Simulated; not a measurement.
# LiZn5, r2SCAN: a self-consistent calculation at fixed positions

Program: an electronic-structure code (development build), plane waves with its own PAW datasets. The cell is a known structure type with other elements put in, then strained and with its atoms displaced. It was generated, and needn't be a real material.

## Input

Lengths are in Å, energies in eV and positions fractional. Keys for the starting density, mixing and convergence are left out.

```yaml
crystal:
  lattice:
    - [2.561725, 4.506081, 0.130708]
    - [-2.697798, 4.584643, -0.000859]
    - [0.102098, 0.058177, 4.025274]
  atoms:
    - { symbol: Li, position: [0.995979, 0.983275, 0.018756] }
    - { symbol: Zn, position: [0.505611, 0.47167, 0.501671] }
    - { symbol: Zn, position: [0.477876, 0.034112, 0.493587] }
    - { symbol: Zn, position: [0.983217, 0.528212, 0.501098] }
    - { symbol: Zn, position: [0.331946, 0.326686, 0.997791] }
    - { symbol: Zn, position: [0.678139, 0.648302, 0.998385] }
kpoints:
  mp_grid: { grid: [4, 4, 5], shift: [0.5, 0.5, 0.5] }
magnetization:
  spin_polarized: false
scf:
  occupations: { method: fermi_dirac, width: 0.0585 }
  lower_state_search: "off"
hamiltonian:
  pseudopotentials: { kind: paw }
  xc: r2scan
basis:
  ecutwfc: 500
```

## Result

- Free energy: -16833.6906 eV per cell, -2805.6151 eV per atom (its zero depends on the PAW datasets)
- Energy extrapolated to zero smearing: -16833.6829 eV per cell
- Valence electrons: 63
- k-points at the start of the run: 40
- Spin: not polarised

Electrons near each atom are the smooth valence density's integral over a sphere (radii in Å: Li 1.40, Zn 1.40). The spheres may overlap, only waves up to 11 Å⁻¹ are summed, and the values aren't ionic charges.

| Atom | Electrons |
|---|---|
| Li 1 | 2.44 |
| Zn 2 | 11.51 |
| Zn 3 | 11.46 |
| Zn 4 | 11.54 |
| Zn 5 | 11.52 |
| Zn 6 | 11.43 |

Long-wave Fourier components of the smooth valence density, as its integral over the cell times exp(-iG·r), in electrons:

| h k l | d, Å | Re | Im |
|---|---|---|---|
| 0 1 0 | 4.610 | -18.6 | -2.79 |
| 1 1 0 | 4.542 | -18.1 | 2.76 |
| 1 0 0 | 4.487 | -17.1 | 0.38 |
| 0 0 1 | 4.020 | -7.52 | -0.24 |
| 1 0 1 | 3.085 | 2.34 | 0.27 |
| 0 1 -1 | 3.075 | 1.24 | 2.13 |
| 1 1 1 | 3.056 | 1.78 | -2.59 |
| 0 1 1 | 2.986 | 1.21 | 0.49 |
| 1 1 -1 | 2.967 | 1.73 | -2.65 |
| 1 0 -1 | 2.911 | 2.35 | 0.27 |
| 1 2 0 | 2.659 | 9.88 | 0.21 |
| 1 -1 0 | 2.626 | 9.95 | -8.42 |
| 2 1 0 | 2.589 | 9.41 | -0.13 |
| 0 2 0 | 2.305 | 15.2 | -3.60 |

This state isn't known to be the ground state.
